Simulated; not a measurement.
# SmCd2, PBE: a self-consistent calculation at fixed positions

Program: an electronic-structure code (development build), plane waves with its own PAW datasets. The cell is disordered. It was generated, and needn't be a real material.

## Input

Lengths are in Å, energies in eV and positions fractional. Keys for the starting density, mixing and convergence are left out.

```yaml
crystal:
  lattice:
    - [4.295261, 0.227234, 0.009126]
    - [0.348261, 4.378824, 0.438169]
    - [0.362147, -0.271086, 3.733535]
  atoms:
    - { symbol: Sm, position: [0.105287, 0.996473, 0.289856] }
    - { symbol: Cd, position: [0.663219, 0.796966, 0.836338] }
    - { symbol: Cd, position: [0.534699, 0.427711, 0.373956] }
kpoints:
  mp_grid: { grid: [4, 4, 5], shift: [0.5, 0.5, 0.5] }
magnetization:
  spin_polarized: false
scf:
  occupations: { method: fermi_dirac }
  lower_state_search: "off"
hamiltonian:
  pseudopotentials: { kind: paw }
  xc: pbe
basis:
  ecutwfc: 420
```

## Result

- Free energy: -24747.4850 eV per cell, -8249.1617 eV per atom (its zero depends on the PAW datasets)
- Energy extrapolated to zero smearing: -24747.0752 eV per cell
- Valence electrons: 56
- k-points at the start of the run: 40
- Spin: not polarised

Electrons near each atom are the smooth valence density's integral over a sphere (radii in Å: Sm 1.40, Cd 1.40). The spheres may overlap, only waves up to 11 Å⁻¹ are summed, and the values aren't ionic charges.

| Atom | Electrons |
|---|---|
| Sm 1 | 13.88 |
| Cd 2 | 19.07 |
| Cd 3 | 19.02 |

Long-wave Fourier components of the smooth valence density, as its integral over the cell times exp(-iG·r), in electrons:

| h k l | d, Å | Re | Im |
|---|---|---|---|
| 0 1 0 | 4.375 | 1.62 | 8.76 |
| 1 0 0 | 4.246 | -15.2 | 10.3 |
| 0 0 1 | 3.743 | -5.44 | -7.91 |
| 1 1 0 | 3.264 | 7.51 | -5.64 |
| 1 0 1 | 2.944 | -8.85 | 2.01 |
| 0 1 1 | 2.876 | -6.48 | 13.9 |
| 1 -1 0 | 2.868 | 25.2 | -3.62 |
| 0 1 -1 | 2.813 | 22.3 | 6.76 |
| 1 0 -1 | 2.689 | 15.4 | 7.54 |
| 1 1 1 | 2.573 | -15.3 | -26.2 |
| 1 1 -1 | 2.361 | -14.6 | 19.7 |
| 1 -1 1 | 2.330 | -19.2 | 5.17 |
| 1 -1 -1 | 2.227 | 11.7 | 14.0 |
| 0 2 0 | 2.188 | 3.79 | 14.0 |

This state isn't known to be the ground state.
